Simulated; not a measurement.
# RuNaO2, a composed functional: a self-consistent calculation at fixed positions

Program: an electronic-structure code (development build), plane waves with its own PAW datasets. The cell matches entry 4343904 of the Crystallography Open Database, at 0.982 times its volume per atom.

## Input

Lengths are in Å, energies in eV and positions fractional. Keys for the starting density, mixing and convergence are left out.

```yaml
crystal:
  lattice:
    - [1.49998, 2.598041, 0.0]
    - [-1.49998, 2.598041, 0.0]
    - [0.0, -1.732024, 5.464044]
  atoms:
    - { symbol: Ru, position: [0.5, 0.5, 0.5], spin: 2.0 }
    - { symbol: Na, position: [0.0, 0.0, 0.0] }
    - { symbol: O, position: [0.235, 0.235, 0.705] }
    - { symbol: O, position: [0.765, 0.765, 0.295] }
kpoints:
  mp_grid: { grid: [7, 7, 4], shift: [0, 0, 0] }
magnetization:
  spin_polarized: true
scf:
  occupations: { method: cold, width: 0.0379 }
hamiltonian:
  pseudopotentials: { kind: paw }
  xc: { exchange: pbesol, correlation: pbesol, exx: { coeff: 0.248 } }
basis:
  ecutwfc: 420
```

## Result

- Free energy: -8439.4835 eV per cell, -2109.8709 eV per atom (its zero depends on the PAW datasets)
- Energy extrapolated to zero smearing: -8439.4835 eV per cell
- Valence electrons: 37
- k-points at the start of the run: 60
- Spin: collinear
- Total spin moment of the cell: about 1.0 μB

Electrons near each atom are the smooth valence density's integral over a sphere (radii in Å: Ru 1.40, Na 1.40, O 0.95). The spheres may overlap, only waves up to 11 Å⁻¹ are summed, and the values aren't ionic charges. The spin moments are the program's own, from other spheres that don't overlap.

| Atom | Electrons | Spin moment, μB |
|---|---|---|
| Ru 1 | 15.51 | 0.69 |
| Na 2 | 8.51 | 0.00 |
| O 3 | 5.75 | 0.05 |
| O 4 | 5.75 | 0.05 |

Long-wave Fourier components of the smooth valence density, as its integral over the cell times exp(-iG·r), in electrons:

| h k l | d, Å | Re | Im |
|---|---|---|---|
| 0 0 1 | 5.464 | -8.56 | 0.00 |
| 0 0 2 | 2.732 | 8.02 | 0.00 |
| 1 1 -1 | 2.566 | -1.17 | 0.00 |
| 0 1 0 | 2.566 | -1.17 | 0.00 |
| 1 0 0 | 2.566 | -1.17 | 0.00 |
| 1 1 0 | 2.477 | 6.35 | 0.00 |
| 0 1 -1 | 2.477 | 6.35 | 0.00 |
| 1 0 -1 | 2.477 | 6.35 | 0.00 |
| 1 1 -2 | 2.194 | 18.7 | 0.00 |
| 0 1 1 | 2.194 | 18.7 | 0.00 |
| 1 0 1 | 2.194 | 18.7 | 0.00 |
| 1 1 1 | 2.036 | 2.08 | 0.00 |
| 0 1 -2 | 2.036 | 2.08 | 0.00 |
| 1 0 -2 | 2.036 | 2.08 | 0.00 |

This state isn't known to be the ground state.
